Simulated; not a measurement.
# Co4Dy2, r2SCAN: a self-consistent calculation at fixed positions

Program: an electronic-structure code (development build), plane waves with its own PAW datasets. The cell is a known structure type with other elements put in, at an estimated volume. It was generated, and needn't be a real material.

## Input

Lengths are in Å, energies in eV and positions fractional. Keys for the starting density, mixing and convergence are left out.

```yaml
crystal:
  lattice:
    - [0.0, 3.615872, 3.615872]
    - [3.615872, 0.0, 3.615872]
    - [3.615872, 3.615872, 0.0]
  atoms:
    - { symbol: Co, position: [0.625, 0.625, 0.625] }
    - { symbol: Co, position: [0.125, 0.625, 0.625] }
    - { symbol: Co, position: [0.625, 0.625, 0.125] }
    - { symbol: Co, position: [0.625, 0.125, 0.625] }
    - { symbol: Dy, position: [0.0, 0.0, 0.0] }
    - { symbol: Dy, position: [0.25, 0.25, 0.25] }
kpoints:
  mp_grid: { grid: [4, 4, 4], shift: [0.0, 0.0, 0.0] }
magnetization:
  spin_polarized: false
scf:
  occupations: { method: gaussian, width: 0.1283 }
  lower_state_search: standard
hamiltonian:
  pseudopotentials: { kind: paw }
  xc: r2scan
basis:
  ecutwfc: 500
```

## Result

- Free energy: -41752.0493 eV per cell, -6958.6749 eV per atom (its zero depends on the PAW datasets)
- Energy extrapolated to zero smearing: -41751.9303 eV per cell
- Valence electrons: 108
- k-points at the start of the run: 36 (the crystal's symmetry wasn't imposed)
- Spin: not polarised

Electrons near each atom are the smooth valence density's integral over a sphere (radii in Å: Co 1.39, Dy 1.40). The spheres may overlap, only waves up to 11 Å⁻¹ are summed, and the values aren't ionic charges.

| Atom | Electrons |
|---|---|
| Co 1 | 16.78 |
| Co 2 | 16.78 |
| Co 3 | 16.78 |
| Co 4 | 16.78 |
| Dy 5 | 18.04 |
| Dy 6 | 18.04 |

Long-wave Fourier components of the smooth valence density, as its integral over the cell times exp(-iG·r), in electrons:

| h k l | d, Å | Re | Im |
|---|---|---|---|
| 0 0 1 | 4.175 | -5.14 | 5.14 |
| 0 1 0 | 4.175 | -5.14 | 5.14 |
| 1 0 0 | 4.175 | -5.14 | 5.14 |
| 1 1 1 | 4.175 | -5.14 | -5.14 |
| 0 1 -1 | 2.557 | 22.1 | 0.00 |
| 1 0 -1 | 2.557 | 22.1 | 0.00 |
| 1 1 2 | 2.557 | 22.1 | 0.00 |
| 1 2 1 | 2.557 | 22.1 | 0.00 |
| 1 -1 0 | 2.557 | 22.1 | 0.00 |
| 2 1 1 | 2.557 | 22.1 | 0.00 |
| 0 1 2 | 2.180 | 24.0 | 24.0 |
| 0 2 1 | 2.180 | 24.0 | 24.0 |
| 1 0 2 | 2.180 | 24.0 | 24.0 |
| 1 1 -1 | 2.180 | 24.0 | -24.0 |

This state isn't known to be the ground state.
